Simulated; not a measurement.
# Si2CuAgPr2, a composed functional: a self-consistent calculation at fixed positions

Program: an electronic-structure code (development build), plane waves with its own PAW datasets. The cell is a crystal's, with a point defect. It was generated, and needn't be a real material.

## Input

Lengths are in Å, energies in eV and positions fractional. Keys for the starting density, mixing and convergence are left out.

```yaml
crystal:
  lattice:
    - [4.360236, -0.012339, 0.063052]
    - [-2.190804, 3.830832, -0.061969]
    - [0.1181, -0.065842, 8.080631]
  atoms:
    - { symbol: Si, position: [0.323358, 0.667458, 0.748823] }
    - { symbol: Si, position: [0.656737, 0.290032, 0.253101] }
    - { symbol: Cu, position: [0.32164, 0.654201, 0.247676] }
    - { symbol: Ag, position: [0.680501, 0.354323, 0.743647] }
    - { symbol: Pr, position: [0.978819, 0.989737, 0.998034] }
    - { symbol: Pr, position: [0.971767, 0.981219, 0.495669] }
kpoints:
  mp_grid: { grid: [5, 5, 3], shift: [0.0, 0.0, 0.5] }
magnetization:
  spin_polarized: false
scf:
  occupations: { method: fermi_dirac, width: 0.063 }
  lower_state_search: "off"
hamiltonian:
  pseudopotentials: { kind: paw }
  xc: { exchange: { slater: 0.77, pbe: 0.23 }, correlation: pbe }
basis:
  ecutwfc: 420
```

## Result

- Free energy: -28688.6472 eV per cell, -4781.4412 eV per atom (its zero depends on the PAW datasets)
- Energy extrapolated to zero smearing: -28688.3850 eV per cell
- Valence electrons: 72
- k-points at the start of the run: 38
- Spin: not polarised

Electrons near each atom are the smooth valence density's integral over a sphere (radii in Å: Si 1.40, Cu 1.40, Ag 1.40, Pr 1.40). The spheres may overlap, only waves up to 11 Å⁻¹ are summed, and the values aren't ionic charges.

| Atom | Electrons |
|---|---|
| Si 1 | 3.31 |
| Si 2 | 3.20 |
| Cu 3 | 18.50 |
| Ag 4 | 18.27 |
| Pr 5 | 10.32 |
| Pr 6 | 10.34 |

Long-wave Fourier components of the smooth valence density, as its integral over the cell times exp(-iG·r), in electrons:

| h k l | d, Å | Re | Im |
|---|---|---|---|
| 0 0 1 | 8.077 | -0.54 | -0.57 |
| 0 0 2 | 4.039 | -19.4 | -0.99 |
| 0 1 0 | 3.824 | -4.55 | 2.78 |
| 1 -1 0 | 3.796 | -2.18 | 2.07 |
| 1 0 0 | 3.778 | -0.40 | 0.98 |
| 1 -1 1 | 3.480 | 23.4 | 2.14 |
| 0 1 -1 | 3.478 | -20.6 | 0.48 |
| 1 0 1 | 3.445 | -23.5 | -0.06 |
| 0 1 1 | 3.435 | 21.0 | 0.14 |
| 1 0 -1 | 3.400 | 23.8 | -1.96 |
| 1 -1 -1 | 3.392 | -23.0 | -0.63 |
| 1 -1 2 | 2.813 | 23.0 | -0.08 |
| 0 1 -2 | 2.799 | 26.1 | -2.39 |
| 1 0 2 | 2.783 | 22.0 | 4.41 |

This state isn't known to be the ground state.
